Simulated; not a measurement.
# Rb4, r2SCAN: a self-consistent calculation at fixed positions

Program: an electronic-structure code (development build), plane waves with its own PAW datasets. The cell matches entry 1532890 of the Crystallography Open Database, at 0.982 times its volume per atom.

## Input

Lengths are in Å, energies in eV and positions fractional. Keys for the starting density, mixing and convergence are left out.

```yaml
crystal:
  lattice:
    - [5.70517594, 0.0, 0.0]
    - [0.0, 4.61184954, 0.0]
    - [0.0, 0.0, 12.30489167]
  atoms:
    - { symbol: Rb, position: [0.047, 0.25, 0.143] }
    - { symbol: Rb, position: [0.453, 0.75, 0.643] }
    - { symbol: Rb, position: [0.547, 0.25, 0.857] }
    - { symbol: Rb, position: [0.953, 0.75, 0.357] }
kpoints:
  mp_grid: { grid: [3, 4, 2], shift: [0.0, 0.5, 0.0] }
magnetization:
  spin_polarized: false
scf:
  occupations: { method: fermi_dirac }
  lower_state_search: "off"
hamiltonian:
  pseudopotentials: { kind: paw }
  xc: r2scan
basis:
  ecutwfc: 500
```

## Result

- Free energy: -13110.6326 eV per cell, -3277.6582 eV per atom (its zero depends on the PAW datasets)
- Energy extrapolated to zero smearing: -13110.5862 eV per cell
- Valence electrons: 36
- k-points at the start of the run: 8
- Spin: not polarised

Electrons near each atom are the smooth valence density's integral over a sphere (radii in Å: Rb 1.40). The spheres may overlap, only waves up to 11 Å⁻¹ are summed, and the values aren't ionic charges.

| Atom | Electrons |
|---|---|
| Rb 1 | 7.45 |
| Rb 2 | 7.45 |
| Rb 3 | 7.45 |
| Rb 4 | 7.45 |

Long-wave Fourier components of the smooth valence density, as its integral over the cell times exp(-iG·r), in electrons:

| h k l | d, Å | Re | Im |
|---|---|---|---|
| 0 0 2 | 6.152 | -6.28 | 0.00 |
| 1 0 1 | 5.176 | 0.00 | -19.2 |
| 1 0 -1 | 5.176 | 0.00 | 19.2 |
| 0 1 1 | 4.319 | 0.00 | -14.3 |
| 0 1 -1 | 4.319 | 0.00 | -14.3 |
| 1 0 2 | 4.183 | -6.40 | 0.00 |
| 1 0 -2 | 4.183 | 6.40 | 0.00 |
| 1 1 1 | 3.443 | 0.00 | 4.41 |
| 1 1 -1 | 3.443 | 0.00 | -4.41 |
| 1 -1 1 | 3.443 | 0.00 | -4.41 |
| 1 -1 -1 | 3.443 | 0.00 | 4.41 |
| 1 0 3 | 3.330 | 0.00 | -7.65 |
| 1 0 -3 | 3.330 | 0.00 | 7.65 |
| 1 1 2 | 3.099 | -16.2 | 0.00 |

This state isn't known to be the ground state.
